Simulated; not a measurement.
# SiS2, PBE: a self-consistent calculation at fixed positions

Program: an electronic-structure code (development build), plane waves with its own PAW datasets. The system is an isolated atom, molecule or cluster in a periodic box.

## Input

Lengths are in Å, energies in eV and positions fractional. Keys for the starting density, mixing and convergence are left out.

```yaml
crystal:
  lattice:
    - [9.280854, 0.0, 0.0]
    - [0.0, 9.842064, 0.0]
    - [0.0, 0.0, 9.76955]
  atoms:
    - { symbol: Si, position: [0.409422626, 0.483712471, 0.489936499] }
    - { symbol: S, position: [0.498177737, 0.613923278, 0.611057667] }
    - { symbol: S, position: [0.590577374, 0.386076722, 0.388942333] }
kpoints:
  mp_grid: { grid: [1, 1, 1], shift: [0.0, 0.0, 0.0] }
magnetization:
  spin_polarized: false
scf:
  occupations: { method: gaussian, width: 0.0139 }
  lower_state_search: "off"
hamiltonian:
  pseudopotentials: { kind: paw }
  xc: pbe
basis:
  ecutwfc: 420
```

## Result

- Free energy: -2437.1459 eV per cell, -812.3820 eV per atom (its zero depends on the PAW datasets)
- Energy extrapolated to zero smearing: -2437.1401 eV per cell
- Valence electrons: 16
- k-points at the start of the run: 1
- Spin: not polarised

Electrons near each atom are the smooth valence density's integral over a sphere (radii in Å: Si 1.40, S 1.32). The spheres may overlap, only waves up to 11 Å⁻¹ are summed, and the values aren't ionic charges.

| Atom | Electrons |
|---|---|
| Si 1 | 3.55 |
| S 2 | 5.32 |
| S 3 | 5.09 |

Long-wave Fourier components of the smooth valence density, as its integral over the cell times exp(-iG·r), in electrons:

| h k l | d, Å | Re | Im |
|---|---|---|---|
| 0 1 0 | 9.842 | -11.8 | -0.36 |
| 0 0 1 | 9.770 | -11.9 | -0.23 |
| 1 0 0 | 9.281 | -13.1 | 1.22 |
| 0 1 1 | 6.934 | 4.47 | 0.47 |
| 0 1 -1 | 6.934 | 13.2 | 0.12 |
| 1 1 0 | 6.752 | 11.4 | -0.78 |
| 1 -1 0 | 6.752 | 7.89 | -0.31 |
| 1 0 1 | 6.729 | 11.5 | -0.89 |
| 1 0 -1 | 6.729 | 7.98 | -0.26 |
| 1 1 1 | 5.555 | -5.93 | -0.47 |
| 1 1 -1 | 5.555 | -10.9 | 1.01 |
| 1 -1 1 | 5.555 | -10.9 | 1.15 |
| 1 -1 -1 | 5.555 | -1.09 | -1.18 |
| 0 2 0 | 4.921 | 3.50 | 0.42 |

This state isn't known to be the ground state.
